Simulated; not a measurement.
# Cr2O4, HSE06: a self-consistent calculation at fixed positions

Program: an electronic-structure code (development build), plane waves with its own PAW datasets. The cell is a known structure type with other elements put in, at an estimated volume. It was generated, and needn't be a real material.

## Input

Lengths are in Å, energies in eV and positions fractional. Keys for the starting density, mixing and convergence are left out.

```yaml
crystal:
  lattice:
    - [4.613517, 0.0, 0.0]
    - [0.0, 4.613517, 0.0]
    - [0.0, 0.0, 2.885888]
  atoms:
    - { symbol: Cr, position: [0.0, 0.0, 0.0], spin: 3.0 }
    - { symbol: Cr, position: [0.5, 0.5, 0.5], spin: -3.0 }
    - { symbol: O, position: [0.2924, 0.2924, 0.0], spin: 0.0 }
    - { symbol: O, position: [0.2076, 0.7924, 0.5], spin: 0.0 }
    - { symbol: O, position: [0.7076, 0.7076, 0.0], spin: 0.0 }
    - { symbol: O, position: [0.7924, 0.2076, 0.5], spin: 0.0 }
kpoints:
  mp_grid: { grid: [2, 2, 4], shift: [0, 0, 0] }
magnetization:
  spin_polarized: true
scf:
  occupations: { method: gaussian, width: 0.0315 }
hamiltonian:
  pseudopotentials: { kind: paw }
  xc: hse06
basis:
  ecutwfc: 420
```

## Result

The hybrid ran on the mesh above. Its free energy and density were then corrected to a 4×4×6 mesh, by adding the change that a PBE run showed between the two meshes.

- Free energy: -9022.8023 eV per cell, -1503.8004 eV per atom (its zero depends on the PAW datasets)
- Valence electrons: 52
- k-points at the start of the run: 9
- Spin: collinear
- Total spin moment of the cell: about -4.0 μB

Electrons near each atom are the smooth valence density's integral over a sphere (radii in Å: Cr 1.40, O 0.95). The spheres may overlap, only waves up to 11 Å⁻¹ are summed, and the values aren't ionic charges. The spin moments are the program's own, from other spheres that don't overlap.

| Atom | Electrons | Spin moment, μB |
|---|---|---|
| Cr 1 | 14.17 | -1.98 |
| Cr 2 | 14.17 | -1.98 |
| O 3 | 5.71 | 0.19 |
| O 4 | 5.71 | 0.19 |
| O 5 | 5.71 | 0.19 |
| O 6 | 5.71 | 0.19 |

Long-wave Fourier components of the smooth valence density, as its integral over the cell times exp(-iG·r), in electrons:

| h k l | d, Å | Re | Im |
|---|---|---|---|
| 1 1 0 | 3.262 | 20.5 | 0.00 |
| 1 -1 0 | 3.262 | 20.5 | 0.00 |
| 0 1 1 | 2.447 | 11.7 | 0.00 |
| 0 1 -1 | 2.447 | 11.7 | 0.00 |
| 1 0 1 | 2.447 | 11.7 | 0.00 |
| 1 0 -1 | 2.447 | 11.7 | 0.00 |
| 0 2 0 | 2.307 | 2.73 | 0.00 |
| 2 0 0 | 2.307 | 2.73 | 0.00 |
| 1 1 1 | 2.162 | -12.4 | 0.00 |
| 1 1 -1 | 2.162 | -12.4 | 0.00 |
| 1 -1 1 | 2.162 | 12.4 | 0.00 |
| 1 -1 -1 | 2.162 | 12.4 | 0.00 |
| 1 2 0 | 2.063 | 6.17 | 0.00 |
| 1 -2 0 | 2.063 | -6.17 | 0.00 |

This state isn't known to be the ground state. A hybrid can settle in a wrong state on a partly filled d or f shell, so these values are doubtful.
